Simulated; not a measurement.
# Mo6S8Sn, a composed functional: a self-consistent calculation at fixed positions

Program: an electronic-structure code (development build), plane waves with its own PAW datasets. The cell matches entry 1529546 of the Crystallography Open Database, at 1.020 times its volume per atom.

## Input

Lengths are in Å, energies in eV and positions fractional. Keys for the starting density, mixing and convergence are left out.

```yaml
crystal:
  lattice:
    - [6.55771927, 0.0, 0.0]
    - [0.04577822, 6.55755822, 0.0]
    - [0.04577822, 0.04546618, 6.55739717]
  atoms:
    - { symbol: Mo, position: [0.2248, 0.5605, 0.4152] }
    - { symbol: Mo, position: [0.4152, 0.2248, 0.5605] }
    - { symbol: Mo, position: [0.5605, 0.4152, 0.2248] }
    - { symbol: Mo, position: [0.7752, 0.4395, 0.5848] }
    - { symbol: Mo, position: [0.5848, 0.7752, 0.4395] }
    - { symbol: Mo, position: [0.4395, 0.5848, 0.7752] }
    - { symbol: S, position: [0.7429, 0.1299, 0.3795] }
    - { symbol: S, position: [0.3795, 0.7429, 0.1299] }
    - { symbol: S, position: [0.1299, 0.3795, 0.7429] }
    - { symbol: S, position: [0.2571, 0.8701, 0.6205] }
    - { symbol: S, position: [0.6205, 0.2571, 0.8701] }
    - { symbol: S, position: [0.8701, 0.6205, 0.2571] }
    - { symbol: Sn, position: [0.0, 0.0, 0.0] }
    - { symbol: S, position: [0.2424, 0.2424, 0.2424] }
    - { symbol: S, position: [0.7576, 0.7576, 0.7576] }
kpoints:
  mp_grid: { grid: [3, 3, 3], shift: [0.5, 0.5, 0.5] }
magnetization:
  spin_polarized: false
scf:
  occupations: { method: fermi_dirac }
  lower_state_search: "off"
hamiltonian:
  pseudopotentials: { kind: paw }
  xc: { exchange: { pbe: 0.59, rpbe: 0.41 }, correlation: lyp }
basis:
  ecutwfc: 420
```

## Result

- Free energy: -43009.6699 eV per cell, -2867.3113 eV per atom (its zero depends on the PAW datasets)
- Energy extrapolated to zero smearing: -43009.5203 eV per cell
- Valence electrons: 146
- k-points at the start of the run: 6
- Spin: not polarised

Electrons near each atom are the smooth valence density's integral over a sphere (radii in Å: Mo 1.40, S 1.32, Sn 1.40). The spheres may overlap, only waves up to 11 Å⁻¹ are summed, and the values aren't ionic charges.

| Atom | Electrons |
|---|---|
| Mo 1 | 12.95 |
| Mo 2 | 12.95 |
| Mo 3 | 12.95 |
| Mo 4 | 12.95 |
| Mo 5 | 12.95 |
| Mo 6 | 12.95 |
| S 7 | 5.54 |
| S 8 | 5.54 |
| S 9 | 5.54 |
| S 10 | 5.54 |
| S 11 | 5.54 |
| S 12 | 5.54 |
| Sn 13 | 11.96 |
| S 14 | 5.62 |
| S 15 | 5.62 |

Long-wave Fourier components of the smooth valence density, as its integral over the cell times exp(-iG·r), in electrons:

| h k l | d, Å | Re | Im |
|---|---|---|---|
| 0 0 1 | 6.557 | -28.0 | 0.00 |
| 1 0 0 | 6.557 | -28.0 | 0.00 |
| 0 1 0 | 6.557 | -28.0 | 0.00 |
| 1 0 1 | 4.653 | 18.0 | 0.00 |
| 0 1 1 | 4.653 | 18.0 | 0.00 |
| 1 1 0 | 4.653 | 18.0 | 0.00 |
| 1 0 -1 | 4.621 | 17.3 | 0.00 |
| 0 1 -1 | 4.621 | 17.3 | 0.00 |
| 1 -1 0 | 4.621 | 17.3 | 0.00 |
| 1 1 1 | 3.812 | 25.3 | 0.00 |
| 1 1 -1 | 3.777 | 14.0 | 0.00 |
| 1 -1 1 | 3.777 | 14.0 | 0.00 |
| 1 -1 -1 | 3.777 | 14.0 | 0.00 |
| 0 0 2 | 3.279 | 0.95 | 0.00 |

This state isn't known to be the ground state.
